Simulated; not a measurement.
# BeSi3, PBE: a self-consistent calculation at fixed positions

Program: an electronic-structure code (development build), plane waves with its own PAW datasets. The cell is a known structure type with other elements put in, then strained and with its atoms displaced. It was generated, and needn't be a real material.

## Input

Lengths are in Å, energies in eV and positions fractional. Keys for the starting density, mixing and convergence are left out.

```yaml
crystal:
  lattice:
    - [3.87404, 0.017873, 0.067238]
    - [0.017873, 3.840483, 0.073934]
    - [0.067238, 0.073934, 3.778547]
  atoms:
    - { symbol: Be, position: [0.002657, 0.03373, 0.987271] }
    - { symbol: Si, position: [0.047818, 0.481787, 0.524561] }
    - { symbol: Si, position: [0.516475, 0.992107, 0.515779] }
    - { symbol: Si, position: [0.458618, 0.509934, 0.962103] }
kpoints:
  mp_grid: { grid: [5, 5, 5], shift: [0.5, 0.5, 0.5] }
magnetization:
  spin_polarized: false
scf:
  occupations: { method: fermi_dirac }
  lower_state_search: "off"
hamiltonian:
  pseudopotentials: { kind: paw }
  xc: pbe
basis:
  ecutwfc: 420
```

## Result

- Free energy: -1997.8107 eV per cell, -499.4527 eV per atom (its zero depends on the PAW datasets)
- Energy extrapolated to zero smearing: -1997.7813 eV per cell
- Valence electrons: 14
- k-points at the start of the run: 63
- Spin: not polarised

Electrons near each atom are the smooth valence density's integral over a sphere (radii in Å: Be 1.31, Si 1.40). The spheres may overlap, only waves up to 11 Å⁻¹ are summed, and the values aren't ionic charges.

| Atom | Electrons |
|---|---|
| Be 1 | 1.72 |
| Si 2 | 3.45 |
| Si 3 | 3.35 |
| Si 4 | 3.47 |

Long-wave Fourier components of the smooth valence density, as its integral over the cell times exp(-iG·r), in electrons:

| h k l | d, Å | Re | Im |
|---|---|---|---|
| 1 0 0 | 3.872 | -0.93 | -0.86 |
| 0 1 0 | 3.838 | -0.94 | -0.20 |
| 0 0 1 | 3.775 | -0.90 | 0.96 |
| 1 0 1 | 2.751 | -0.22 | -0.16 |
| 0 1 1 | 2.745 | -0.40 | -0.20 |
| 1 1 0 | 2.737 | -0.42 | 0.24 |
| 1 -1 0 | 2.715 | -0.36 | 0.80 |
| 1 0 -1 | 2.657 | -0.39 | 0.06 |
| 0 1 -1 | 2.641 | -0.36 | 0.19 |
| 1 1 1 | 2.273 | 0.85 | -0.04 |
| 1 -1 -1 | 2.207 | 0.68 | -0.04 |
| 1 -1 1 | 2.201 | 0.49 | -0.01 |
| 1 1 -1 | 2.163 | 0.48 | -0.04 |
| 2 0 0 | 1.936 | -0.16 | 0.00 |

This state isn't known to be the ground state.
